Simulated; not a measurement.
# Gd4Rb2Cu2S8, a composed functional +U: a self-consistent calculation at fixed positions

Program: an electronic-structure code (development build), plane waves with its own PAW datasets. The cell is strained, with displaced atoms. It was generated, and needn't be a real material.

## Input

Lengths are in Å, energies in eV and positions fractional. Keys for the starting density, mixing and convergence are left out.

```yaml
crystal:
  lattice:
    - [3.879562, 0.017083, -0.070867]
    - [1.910527, -6.566225, -0.184184]
    - [0.244566, -0.299783, -13.531732]
  atoms:
    - { symbol: Gd, position: [0.382444, 0.261964, 0.939391] }
    - { symbol: Gd, position: [0.647585, 0.728067, 0.431609] }
    - { symbol: Gd, position: [0.639835, 0.715713, 0.062174] }
    - { symbol: Gd, position: [0.379372, 0.269885, 0.566716] }
    - { symbol: Rb, position: [0.078659, 0.788984, 0.745753] }
    - { symbol: Rb, position: [0.901062, 0.1972, 0.255037] }
    - { symbol: Cu, position: [0.844716, 0.325391, 0.756754] }
    - { symbol: Cu, position: [0.143761, 0.655447, 0.255576] }
    - { symbol: S, position: [0.463546, 0.160369, 0.744195] }
    - { symbol: S, position: [0.557833, 0.856344, 0.247276] }
    - { symbol: S, position: [0.279163, 0.462963, 0.390607] }
    - { symbol: S, position: [0.740594, 0.526714, 0.886017] }
    - { symbol: S, position: [0.742557, 0.523087, 0.613183] }
    - { symbol: S, position: [0.29694, 0.477703, 0.117617] }
    - { symbol: S, position: [0.974405, 0.999326, 0.000238] }
    - { symbol: S, position: [0.989395, 0.003175, 0.49966] }
kpoints:
  mp_grid: { grid: [5, 3, 2], shift: [0.5, 0.5, 0.0] }
magnetization:
  spin_polarized: false
scf:
  occupations: { method: cold, width: 0.2064 }
hamiltonian:
  pseudopotentials: { kind: paw }
  xc: { exchange: { pbe: 0.87, rpw86: 0.13 }, correlation: lyp }
  hubbard:
    projectors: all-electron-ortho-atomic
    sites:
      - { species: Cu, l: d, u_eff: 4.39 }
      - { species: Gd, l: f, u_eff: 3.35 }
basis:
  ecutwfc: 420
```

## Result

- Free energy: -64361.8034 eV per cell, -4022.6127 eV per atom (its zero depends on the PAW datasets)
- Energy extrapolated to zero smearing: -64361.8015 eV per cell
- Valence electrons: 176
- k-points at the start of the run: 16
- Spin: not polarised

Electrons near each atom are the smooth valence density's integral over a sphere (radii in Å: Gd 1.40, Rb 1.40, Cu 1.40, S 1.32). The spheres may overlap, only waves up to 11 Å⁻¹ are summed, and the values aren't ionic charges.

| Atom | Electrons |
|---|---|
| Gd 1 | 15.94 |
| Gd 2 | 15.93 |
| Gd 3 | 15.99 |
| Gd 4 | 16.02 |
| Rb 5 | 7.52 |
| Rb 6 | 7.53 |
| Cu 7 | 19.11 |
| Cu 8 | 18.99 |
| S 9 | 5.67 |
| S 10 | 5.54 |
| S 11 | 5.58 |
| S 12 | 5.54 |
| S 13 | 5.53 |
| S 14 | 5.59 |
| S 15 | 5.46 |
| S 16 | 5.41 |

Eigenvalues of the Hubbard occupation matrices (for one spin):

- Gd 1 4f: 0.01 0.01 0.01 0.74 0.98 0.99 1.00
- Gd 2 4f: 0.01 0.01 0.01 0.73 0.98 0.99 1.00
- Gd 3 4f: 0.01 0.01 0.01 0.71 0.99 0.99 1.00
- Gd 4 4f: 0.01 0.01 0.02 0.71 0.98 1.00 1.00
- Cu 7 3d: 0.96 0.97 0.98 0.98 0.99
- Cu 8 3d: 0.96 0.97 0.98 0.98 0.99

Long-wave Fourier components of the smooth valence density, as its integral over the cell times exp(-iG·r), in electrons:

| h k l | d, Å | Re | Im |
|---|---|---|---|
| 0 0 1 | 13.515 | -0.17 | -0.35 |
| 0 0 2 | 6.757 | -4.13 | 2.21 |
| 0 1 0 | 6.570 | -26.5 | -1.94 |
| 0 1 1 | 6.016 | 45.7 | 1.05 |
| 0 1 -1 | 5.807 | -46.4 | -2.24 |
| 0 1 2 | 4.820 | 9.04 | 0.19 |
| 0 1 -2 | 4.608 | 9.86 | 0.49 |
| 0 0 3 | 4.505 | 3.30 | -0.22 |
| 0 1 3 | 3.796 | 21.5 | 3.32 |
| 1 0 0 | 3.729 | -7.38 | 5.37 |
| 1 1 0 | 3.709 | -9.55 | 4.79 |
| 0 1 -3 | 3.640 | -19.8 | 1.79 |
| 1 1 1 | 3.621 | 13.0 | 0.48 |
| 1 0 1 | 3.616 | -14.1 | 0.55 |

This state isn't known to be the ground state.
